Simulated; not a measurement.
# SnAs, r2SCAN with spin-orbit coupling: a self-consistent calculation at fixed positions

Program: an electronic-structure code (development build), plane waves with its own PAW datasets. The cell is a known structure type with other elements put in, then strained and with its atoms displaced. It was generated, and needn't be a real material.

## Input

Lengths are in Å, energies in eV and positions fractional. Keys for the starting density, mixing and convergence are left out.

```yaml
crystal:
  lattice:
    - [3.609829, -0.140669, 0.016864]
    - [-0.140669, 3.559877, 0.010843]
    - [0.016864, 0.010843, 3.695827]
  atoms:
    - { symbol: Sn, position: [0.011305, 0.989324, 0.976036] }
    - { symbol: As, position: [0.475366, 0.519001, 0.491055] }
kpoints:
  mp_grid: { grid: [5, 5, 5], shift: [0.0, 0.0, 0.5] }
magnetization:
  noncollinear: true
  spin_orbit: true
scf:
  occupations: { method: fermi_dirac }
hamiltonian:
  pseudopotentials: { kind: paw_fr }
  xc: r2scan
basis:
  ecutwfc: 500
```

## Result

- Free energy: -10889.3554 eV per cell, -5444.6777 eV per atom (its zero depends on the PAW datasets)
- Energy extrapolated to zero smearing: -10889.3284 eV per cell
- Valence electrons: 29
- k-points at the start of the run: 63
- Spin: spinor wavefunctions, with every site's spin moment under 0.01 μB

Electrons near each atom are the smooth valence density's integral over a sphere (radii in Å: Sn 1.40, As 1.40). The spheres may overlap, only waves up to 11 Å⁻¹ are summed, and the values aren't ionic charges.

| Atom | Electrons |
|---|---|
| Sn 1 | 12.06 |
| As 2 | 13.85 |

Long-wave Fourier components of the smooth valence density, as its integral over the cell times exp(-iG·r), in electrons:

| h k l | d, Å | Re | Im |
|---|---|---|---|
| 0 0 1 | 3.696 | -1.94 | 0.79 |
| 1 0 0 | 3.601 | -1.77 | -2.39 |
| 0 1 0 | 3.552 | -1.83 | 1.95 |
| 1 -1 0 | 2.634 | 15.9 | 1.50 |
| 1 0 1 | 2.592 | 15.9 | 2.45 |
| 0 1 1 | 2.569 | 15.8 | 0.94 |
| 1 0 -1 | 2.567 | 15.7 | -0.65 |
| 0 1 -1 | 2.553 | 15.7 | -2.13 |
| 1 1 0 | 2.435 | 15.2 | 0.28 |
| 1 -1 1 | 2.147 | -1.45 | -2.38 |
| 1 -1 -1 | 2.143 | -1.92 | -3.25 |
| 1 1 1 | 2.044 | -1.89 | 0.12 |
| 1 1 -1 | 2.023 | -1.93 | -0.66 |
| 0 0 2 | 1.848 | 10.9 | 2.11 |

This state isn't known to be the ground state.
